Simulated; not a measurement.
# YIr3B, PBE: a self-consistent calculation at fixed positions

Program: an electronic-structure code (development build), plane waves with its own PAW datasets. The cell is a known structure type with other elements put in, then strained and with its atoms displaced. It was generated, and needn't be a real material.

## Input

Lengths are in Å, energies in eV and positions fractional. Keys for the starting density, mixing and convergence are left out.

```yaml
crystal:
  lattice:
    - [4.178041, -0.016606, 0.002304]
    - [-0.016606, 4.178507, -0.005111]
    - [0.002304, -0.005111, 4.170056]
  atoms:
    - { symbol: "Y", position: [0.99453, 0.990029, 0.016487] }
    - { symbol: Ir, position: [0.98279, 0.496848, 0.489852] }
    - { symbol: Ir, position: [0.500868, 0.996688, 0.494128] }
    - { symbol: Ir, position: [0.498271, 0.516923, 0.984605] }
    - { symbol: B, position: [0.511032, 0.517784, 0.518171] }
kpoints:
  mp_grid: { grid: [4, 4, 4], shift: [0.5, 0.0, 0.0] }
magnetization:
  spin_polarized: false
scf:
  occupations: { method: fermi_dirac }
  lower_state_search: "off"
hamiltonian:
  pseudopotentials: { kind: paw }
  xc: pbe
basis:
  ecutwfc: 420
```

## Result

- Free energy: -39813.2345 eV per cell, -7962.6469 eV per atom (its zero depends on the PAW datasets)
- Energy extrapolated to zero smearing: -39813.1977 eV per cell
- Valence electrons: 65
- k-points at the start of the run: 32
- Spin: not polarised

Electrons near each atom are the smooth valence density's integral over a sphere (radii in Å: Y 1.40, Ir 1.40, B 1.15). The spheres may overlap, only waves up to 11 Å⁻¹ are summed, and the values aren't ionic charges.

| Atom | Electrons |
|---|---|
| Y 1 | 9.13 |
| Ir 2 | 16.23 |
| Ir 3 | 16.22 |
| Ir 4 | 16.25 |
| B 5 | 3.91 |

Long-wave Fourier components of the smooth valence density, as its integral over the cell times exp(-iG·r), in electrons:

| h k l | d, Å | Re | Im |
|---|---|---|---|
| 0 1 0 | 4.178 | -7.40 | 2.07 |
| 1 0 0 | 4.178 | -7.53 | 1.72 |
| 0 0 1 | 4.170 | -7.51 | -0.57 |
| 1 -1 0 | 2.966 | -3.36 | 0.44 |
| 0 1 -1 | 2.955 | -3.21 | 2.60 |
| 1 0 1 | 2.953 | -3.16 | -3.10 |
| 1 0 -1 | 2.950 | -3.34 | 0.78 |
| 0 1 1 | 2.948 | -3.39 | -0.22 |
| 1 1 0 | 2.943 | -3.33 | -2.12 |
| 1 -1 1 | 2.420 | 25.8 | 2.49 |
| 1 -1 -1 | 2.414 | 26.0 | -0.02 |
| 1 1 -1 | 2.405 | 25.6 | -0.29 |
| 1 1 1 | 2.403 | 25.7 | 2.20 |
| 0 2 0 | 2.089 | 21.9 | -0.56 |

This state isn't known to be the ground state.
